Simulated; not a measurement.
# HgLu, a composed functional: a self-consistent calculation at fixed positions

Program: an electronic-structure code (development build), plane waves with its own PAW datasets. The cell is a known structure type with other elements put in, then strained and with its atoms displaced. It was generated, and needn't be a real material.

## Input

Lengths are in Å, energies in eV and positions fractional. Keys for the starting density, mixing and convergence are left out.

```yaml
crystal:
  lattice:
    - [3.618954, -0.133659, 0.04317]
    - [-0.133659, 3.631894, -0.012437]
    - [0.04317, -0.012437, 3.63163]
  atoms:
    - { symbol: Hg, position: [0.489353, 0.489101, 0.423688] }
    - { symbol: Lu, position: [0.995137, 0.087508, 0.958674] }
kpoints:
  mp_grid: { grid: [5, 5, 5], shift: [0.0, 0.5, 0.0] }
magnetization:
  spin_polarized: false
scf:
  occupations: { method: fermi_dirac }
  lower_state_search: "off"
hamiltonian:
  pseudopotentials: { kind: paw }
  xc: { exchange: r2scan, correlation: pbesol }
basis:
  ecutwfc: 500
```

## Result

- Free energy: -28598.1329 eV per cell, -14299.0665 eV per atom (its zero depends on the PAW datasets)
- Energy extrapolated to zero smearing: -28598.1126 eV per cell
- Valence electrons: 45
- k-points at the start of the run: 63
- Spin: not polarised

Electrons near each atom are the smooth valence density's integral over a sphere (radii in Å: Hg 1.40, Lu 1.40). The spheres may overlap, only waves up to 11 Å⁻¹ are summed, and the values aren't ionic charges.

| Atom | Electrons |
|---|---|
| Hg 1 | 18.78 |
| Lu 2 | 22.83 |

Long-wave Fourier components of the smooth valence density, as its integral over the cell times exp(-iG·r), in electrons:

| h k l | d, Å | Re | Im |
|---|---|---|---|
| 0 0 1 | 3.631 | 5.51 | -1.81 |
| 0 1 0 | 3.624 | 1.75 | -10.9 |
| 1 0 0 | 3.611 | 4.54 | -0.40 |
| 1 -1 0 | 2.658 | 24.4 | 8.67 |
| 1 0 1 | 2.591 | 24.2 | 10.1 |
| 0 1 -1 | 2.572 | 20.6 | -15.5 |
| 0 1 1 | 2.558 | 23.9 | 1.18 |
| 1 0 -1 | 2.531 | 24.6 | -7.72 |
| 1 1 0 | 2.469 | 23.2 | -6.07 |
| 1 -1 1 | 2.167 | 1.42 | 6.19 |
| 1 -1 -1 | 2.123 | 5.28 | 8.12 |
| 1 1 1 | 2.053 | 6.05 | -7.95 |
| 1 1 -1 | 2.030 | 1.75 | -6.37 |
| 0 0 2 | 1.815 | 13.5 | 11.0 |

This state isn't known to be the ground state.
